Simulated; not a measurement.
# Ag2Sb2Ba2, PBE: a self-consistent calculation at fixed positions

Program: an electronic-structure code (development build), plane waves with its own PAW datasets. The cell matches entry 1509224 of the Crystallography Open Database, at 1.023 times its volume per atom.

## Input

Lengths are in Å, energies in eV and positions fractional. Keys for the starting density, mixing and convergence are left out.

```yaml
crystal:
  lattice:
    - [2.437208, 4.221363, 0.0]
    - [-2.437208, 4.221363, 0.0]
    - [0.0, 0.0, 9.247987]
  atoms:
    - { symbol: Ag, position: [0.0, 0.0, 0.0] }
    - { symbol: Ag, position: [0.0, 0.0, 0.5] }
    - { symbol: Sb, position: [0.3333, 0.3334, 0.75] }
    - { symbol: Sb, position: [0.6666, 0.6667, 0.25] }
    - { symbol: Ba, position: [0.3333, 0.3334, 0.25] }
    - { symbol: Ba, position: [0.6666, 0.6667, 0.75] }
kpoints:
  mp_grid: { grid: [4, 4, 2], shift: [0.0, 0.0, 0.5] }
magnetization:
  spin_polarized: false
scf:
  occupations: { method: fermi_dirac }
  lower_state_search: "off"
hamiltonian:
  pseudopotentials: { kind: paw }
  xc: pbe
basis:
  ecutwfc: 420
```

## Result

- Free energy: -40046.3705 eV per cell, -6674.3951 eV per atom (its zero depends on the PAW datasets)
- Energy extrapolated to zero smearing: -40046.3066 eV per cell
- Valence electrons: 88
- k-points at the start of the run: 7
- Spin: not polarised

Electrons near each atom are the smooth valence density's integral over a sphere (radii in Å: Ag 1.40, Sb 1.40, Ba 1.40). The spheres may overlap, only waves up to 11 Å⁻¹ are summed, and the values aren't ionic charges.

| Atom | Electrons |
|---|---|
| Ag 1 | 17.87 |
| Ag 2 | 17.87 |
| Sb 3 | 13.30 |
| Sb 4 | 13.30 |
| Ba 5 | 7.61 |
| Ba 6 | 7.61 |

Long-wave Fourier components of the smooth valence density, as its integral over the cell times exp(-iG·r), in electrons:

| h k l | d, Å | Re | Im |
|---|---|---|---|
| 0 0 2 | 4.624 | -4.20 | 0.00 |
| 0 1 0 | 4.221 | 13.9 | 0.01 |
| 1 0 0 | 4.221 | 13.9 | -0.01 |
| 1 1 0 | 4.221 | 13.9 | 0.00 |
| 0 1 1 | 3.840 | 9.87 | 0.00 |
| 0 1 -1 | 3.840 | -9.87 | 0.00 |
| 1 0 1 | 3.840 | 9.87 | 0.00 |
| 1 0 -1 | 3.840 | -9.87 | 0.00 |
| 1 1 1 | 3.840 | -9.87 | 0.00 |
| 1 1 -1 | 3.840 | 9.87 | 0.00 |
| 0 1 2 | 3.118 | 38.8 | 0.00 |
| 0 1 -2 | 3.118 | 38.8 | 0.00 |
| 1 0 2 | 3.118 | 38.8 | 0.00 |
| 1 0 -2 | 3.118 | 38.8 | 0.00 |

This state isn't known to be the ground state.
